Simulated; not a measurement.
# Y2Ru4Ge4, RPBE: a self-consistent calculation at fixed positions

Program: an electronic-structure code (development build), plane waves with its own PAW datasets. The cell is a slab in vacuum. It was generated, and needn't be a real material.

## Input

Lengths are in Å, energies in eV and positions fractional. Keys for the starting density, mixing and convergence are left out.

```yaml
crystal:
  lattice:
    - [4.193095, 0.0, 0.0]
    - [-0.013718, 4.174624, 0.0]
    - [0.0, 0.0, 25.52444403]
  atoms:
    - { symbol: "Y", position: [0.128665, 0.072142, 0.33301411] }
    - { symbol: "Y", position: [0.526489, 0.593776, 0.52683206] }
    - { symbol: Ru, position: [0.088882, 0.576824, 0.42843082] }
    - { symbol: Ru, position: [0.544591, 0.034056, 0.62886222] }
    - { symbol: Ru, position: [0.573765, 0.057638, 0.43057579] }
    - { symbol: Ru, position: [0.060848, 0.606507, 0.62823526] }
    - { symbol: Ge, position: [0.502711, 0.53453, 0.38017107] }
    - { symbol: Ge, position: [0.070478, 0.097364, 0.58213791] }
    - { symbol: Ge, position: [0.073965, 0.085431, 0.47631357] }
    - { symbol: Ge, position: [0.537397, 0.577715, 0.66698589] }
kpoints:
  mp_grid: { grid: [4, 4, 1], shift: [0.5, 0.0, 0.0] }
magnetization:
  spin_polarized: false
scf:
  occupations: { method: fermi_dirac }
  lower_state_search: "off"
hamiltonian:
  pseudopotentials: { kind: paw }
  xc: rpbe
efield:
  axis: 3
  dipole_correction: true
basis:
  ecutwfc: 420
```

## Result

- Free energy: -48458.5566 eV per cell, -4845.8557 eV per atom (its zero depends on the PAW datasets)
- Energy extrapolated to zero smearing: -48458.4397 eV per cell
- Valence electrons: 142
- k-points at the start of the run: 8
- Spin: not polarised

Electrons near each atom are the smooth valence density's integral over a sphere (radii in Å: Y 1.40, Ru 1.40, Ge 1.40). The spheres may overlap, only waves up to 11 Å⁻¹ are summed, and the values aren't ionic charges.

| Atom | Electrons |
|---|---|
| Y 1 | 8.79 |
| Y 2 | 8.80 |
| Ru 3 | 15.54 |
| Ru 4 | 15.56 |
| Ru 5 | 15.38 |
| Ru 6 | 15.50 |
| Ge 7 | 13.66 |
| Ge 8 | 13.53 |
| Ge 9 | 13.54 |
| Ge 10 | 13.77 |

Long-wave Fourier components of the smooth valence density, as its integral over the cell times exp(-iG·r), in electrons:

| h k l | d, Å | Re | Im |
|---|---|---|---|
| 0 0 1 | 25.524 | -110 | 9.13 |
| 0 0 2 | 12.762 | 37.0 | -7.26 |
| 0 0 3 | 8.508 | 26.0 | -7.50 |
| 0 0 4 | 6.381 | -45.9 | 25.7 |
| 0 0 5 | 5.105 | 28.3 | -34.1 |
| 0 0 6 | 4.254 | -2.54 | 26.8 |
| 1 0 0 | 4.193 | -5.21 | -13.3 |
| 0 1 0 | 4.175 | 1.26 | 2.69 |
| 1 0 1 | 4.138 | -4.52 | 7.32 |
| 1 0 -1 | 4.138 | 4.90 | 14.5 |
| 0 1 1 | 4.120 | -10.9 | -2.60 |
| 0 1 -1 | 4.120 | 2.59 | 2.50 |
| 1 0 2 | 3.984 | 14.0 | -6.60 |
| 1 0 -2 | 3.984 | 6.37 | -4.39 |

This state isn't known to be the ground state.
